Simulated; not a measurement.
# Si3Dy2Rh6, PBE: a self-consistent calculation at fixed positions

Program: an electronic-structure code (development build), plane waves with its own PAW datasets. The cell is a crystal's, with a point defect. It was generated, and needn't be a real material.

## Input

Lengths are in Å, energies in eV and positions fractional. Keys for the starting density, mixing and convergence are left out.

```yaml
crystal:
  lattice:
    - [5.659628, -0.049393, -0.010949]
    - [-2.87259, 4.87325, 0.017524]
    - [-0.014134, 0.017962, 7.316634]
  atoms:
    - { symbol: Si, position: [0.340024, 0.665821, 0.500794] }
    - { symbol: Si, position: [0.664104, 0.330038, 0.998752] }
    - { symbol: Si, position: [0.665642, 0.328304, 0.498559] }
    - { symbol: Dy, position: [0.992278, 0.003603, 0.99958] }
    - { symbol: Dy, position: [0.002315, 0.993368, 0.504906] }
    - { symbol: Rh, position: [0.504677, 0.999053, 0.246951] }
    - { symbol: Rh, position: [0.507782, 0.993303, 0.747646] }
    - { symbol: Rh, position: [0.500724, 0.492855, 0.248362] }
    - { symbol: Rh, position: [0.496213, 0.494794, 0.749934] }
    - { symbol: Rh, position: [0.990075, 0.494469, 0.252664] }
    - { symbol: Rh, position: [0.003131, 0.50632, 0.75149] }
kpoints:
  mp_grid: { grid: [4, 4, 3], shift: [0.5, 0.0, 0.0] }
magnetization:
  spin_polarized: false
scf:
  occupations: { method: fermi_dirac }
  lower_state_search: "off"
hamiltonian:
  pseudopotentials: { kind: paw }
  xc: pbe
basis:
  ecutwfc: 420
```

## Result

- Free energy: -61537.1597 eV per cell, -5594.2872 eV per atom (its zero depends on the PAW datasets)
- Energy extrapolated to zero smearing: -61536.2765 eV per cell
- Valence electrons: 154
- k-points at the start of the run: 24
- Spin: not polarised

Electrons near each atom are the smooth valence density's integral over a sphere (radii in Å: Si 1.40, Dy 1.40, Rh 1.40). The spheres may overlap, only waves up to 11 Å⁻¹ are summed, and the values aren't ionic charges.

| Atom | Electrons |
|---|---|
| Si 1 | 3.79 |
| Si 2 | 3.83 |
| Si 3 | 3.81 |
| Dy 4 | 17.75 |
| Dy 5 | 17.78 |
| Rh 6 | 16.35 |
| Rh 7 | 16.36 |
| Rh 8 | 16.32 |
| Rh 9 | 16.34 |
| Rh 10 | 16.35 |
| Rh 11 | 16.32 |

Long-wave Fourier components of the smooth valence density, as its integral over the cell times exp(-iG·r), in electrons:

| h k l | d, Å | Re | Im |
|---|---|---|---|
| 0 0 1 | 7.316 | -3.10 | 0.62 |
| 1 -1 0 | 4.925 | 0.57 | -1.52 |
| 1 0 0 | 4.851 | 0.41 | 4.14 |
| 0 1 0 | 4.848 | 0.68 | -2.23 |
| 1 -1 -1 | 4.097 | 2.45 | -0.41 |
| 1 -1 1 | 4.075 | -0.27 | 0.72 |
| 0 1 1 | 4.050 | -0.65 | -2.14 |
| 1 0 -1 | 4.044 | -0.48 | 2.01 |
| 1 0 1 | 4.041 | 1.93 | 3.09 |
| 0 1 -1 | 4.032 | 2.63 | -3.10 |
| 0 0 2 | 3.658 | -40.4 | -1.23 |
| 1 -1 -2 | 2.945 | 44.4 | 0.02 |
| 1 -1 2 | 2.929 | 44.3 | -1.51 |
| 0 1 2 | 2.927 | 44.4 | -2.04 |

This state isn't known to be the ground state.
